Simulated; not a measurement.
# KBr, HSE06: a self-consistent calculation at fixed positions

Program: an electronic-structure code (development build), plane waves with its own PAW datasets. The cell matches entry 9008650 of the Crystallography Open Database, at 1.030 times its volume per atom.

## Input

Lengths are in Å, energies in eV and positions fractional. Keys for the starting density, mixing and convergence are left out.

```yaml
crystal:
  lattice:
    - [0.0, 3.333107, 3.333107]
    - [3.333107, 0.0, 3.333107]
    - [3.333107, 3.333107, 0.0]
  atoms:
    - { symbol: K, position: [0.0, 0.0, 0.0] }
    - { symbol: Br, position: [0.5, 0.5, 0.5] }
kpoints:
  mp_grid: { grid: [3, 3, 3], shift: [0, 0, 0] }
magnetization:
  spin_polarized: false
scf:
  occupations: { method: methfessel_paxton, width: 0.2333 }
hamiltonian:
  pseudopotentials: { kind: paw }
  xc: hse06
basis:
  ecutwfc: 420
```

## Result

The hybrid ran on the mesh above. Its free energy and density were then corrected to a 5×5×5 mesh, by adding the change that a PBE run showed between the two meshes.

- Free energy: -4327.4080 eV per cell, -2163.7040 eV per atom (its zero depends on the PAW datasets)
- Valence electrons: 16
- k-points at the start of the run: 4
- Spin: not polarised

Electrons near each atom are the smooth valence density's integral over a sphere (radii in Å: K 1.40, Br 1.40). The spheres may overlap, only waves up to 11 Å⁻¹ are summed, and the values aren't ionic charges.

| Atom | Electrons |
|---|---|
| K 1 | 7.82 |
| Br 2 | 6.12 |

Long-wave Fourier components of the smooth valence density, as its integral over the cell times exp(-iG·r), in electrons:

| h k l | d, Å | Re | Im |
|---|---|---|---|
| 0 0 1 | 3.849 | 1.86 | 0.00 |
| 0 1 0 | 3.849 | 1.86 | 0.00 |
| 1 0 0 | 3.849 | 1.86 | 0.00 |
| 1 1 1 | 3.849 | 1.86 | 0.00 |
| 0 1 1 | 3.333 | 9.00 | 0.00 |
| 1 0 1 | 3.333 | 9.00 | 0.00 |
| 1 1 0 | 3.333 | 9.00 | 0.00 |
| 0 1 -1 | 2.357 | 5.38 | 0.00 |
| 1 0 -1 | 2.357 | 5.38 | 0.00 |
| 1 1 2 | 2.357 | 5.38 | 0.00 |
| 1 2 1 | 2.357 | 5.38 | 0.00 |
| 1 -1 0 | 2.357 | 5.38 | 0.00 |
| 2 1 1 | 2.357 | 5.38 | 0.00 |
| 0 1 2 | 2.010 | 2.26 | 0.00 |

This state isn't known to be the ground state.
